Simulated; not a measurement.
# Co2F4, PBE: a self-consistent calculation at fixed positions

Program: an electronic-structure code (development build), plane waves with its own PAW datasets. The cell is a known structure type with other elements put in, at an estimated volume. It was generated, and needn't be a real material.

## Input

Lengths are in Å, energies in eV and positions fractional. Keys for the starting density, mixing and convergence are left out.

```yaml
crystal:
  lattice:
    - [4.90686689, 0.0, 0.0]
    - [0.0, 4.90686689, 0.0]
    - [0.0, 0.0, 3.22553718]
  atoms:
    - { symbol: Co, position: [0.0, 0.0, 0.0], spin: 3.0 }
    - { symbol: Co, position: [0.5, 0.5, 0.5], spin: -3.0 }
    - { symbol: F, position: [0.304, 0.304, 0.0] }
    - { symbol: F, position: [0.696, 0.696, 0.0] }
    - { symbol: F, position: [0.804, 0.196, 0.5] }
    - { symbol: F, position: [0.196, 0.804, 0.5] }
kpoints:
  mp_grid: { grid: [4, 4, 6], shift: [0.5, 0.5, 0.5] }
magnetization:
  spin_polarized: true
scf:
  occupations: { method: fermi_dirac, width: 0.0463 }
hamiltonian:
  pseudopotentials: { kind: paw }
  xc: pbe
basis:
  ecutwfc: 420
```

## Result

- Free energy: -13484.8737 eV per cell, -2247.4789 eV per atom (its zero depends on the PAW datasets)
- Energy extrapolated to zero smearing: -13484.8734 eV per cell
- Valence electrons: 62
- k-points at the start of the run: 18
- Spin: collinear
- Total spin moment of the cell: about 0.0 μB

Electrons near each atom are the smooth valence density's integral over a sphere (radii in Å: Co 1.39, F 0.96). The spheres may overlap, only waves up to 11 Å⁻¹ are summed, and the values aren't ionic charges. The spin moments are the program's own, from other spheres that don't overlap.

| Atom | Electrons | Spin moment, μB |
|---|---|---|
| Co 1 | 16.10 | 2.56 |
| Co 2 | 16.10 | -2.56 |
| F 3 | 6.71 | -0.03 |
| F 4 | 6.71 | -0.03 |
| F 5 | 6.71 | 0.03 |
| F 6 | 6.71 | 0.03 |

Long-wave Fourier components of the smooth valence density, as its integral over the cell times exp(-iG·r), in electrons:

| h k l | d, Å | Re | Im |
|---|---|---|---|
| 1 1 0 | 3.470 | 28.9 | 0.00 |
| 1 -1 0 | 3.470 | 28.9 | 0.00 |
| 0 1 1 | 2.695 | 16.6 | 0.00 |
| 0 1 -1 | 2.695 | 16.6 | 0.00 |
| 1 0 1 | 2.695 | 16.6 | 0.00 |
| 1 0 -1 | 2.695 | 16.6 | 0.00 |
| 0 2 0 | 2.453 | 7.38 | 0.00 |
| 2 0 0 | 2.453 | 7.38 | 0.00 |
| 1 1 1 | 2.362 | -16.6 | 0.00 |
| 1 1 -1 | 2.362 | -16.6 | 0.00 |
| 1 -1 1 | 2.362 | 16.6 | 0.00 |
| 1 -1 -1 | 2.362 | 16.6 | 0.00 |
| 1 2 0 | 2.194 | 10.4 | 0.00 |
| 1 -2 0 | 2.194 | -10.4 | 0.00 |

This state isn't known to be the ground state.
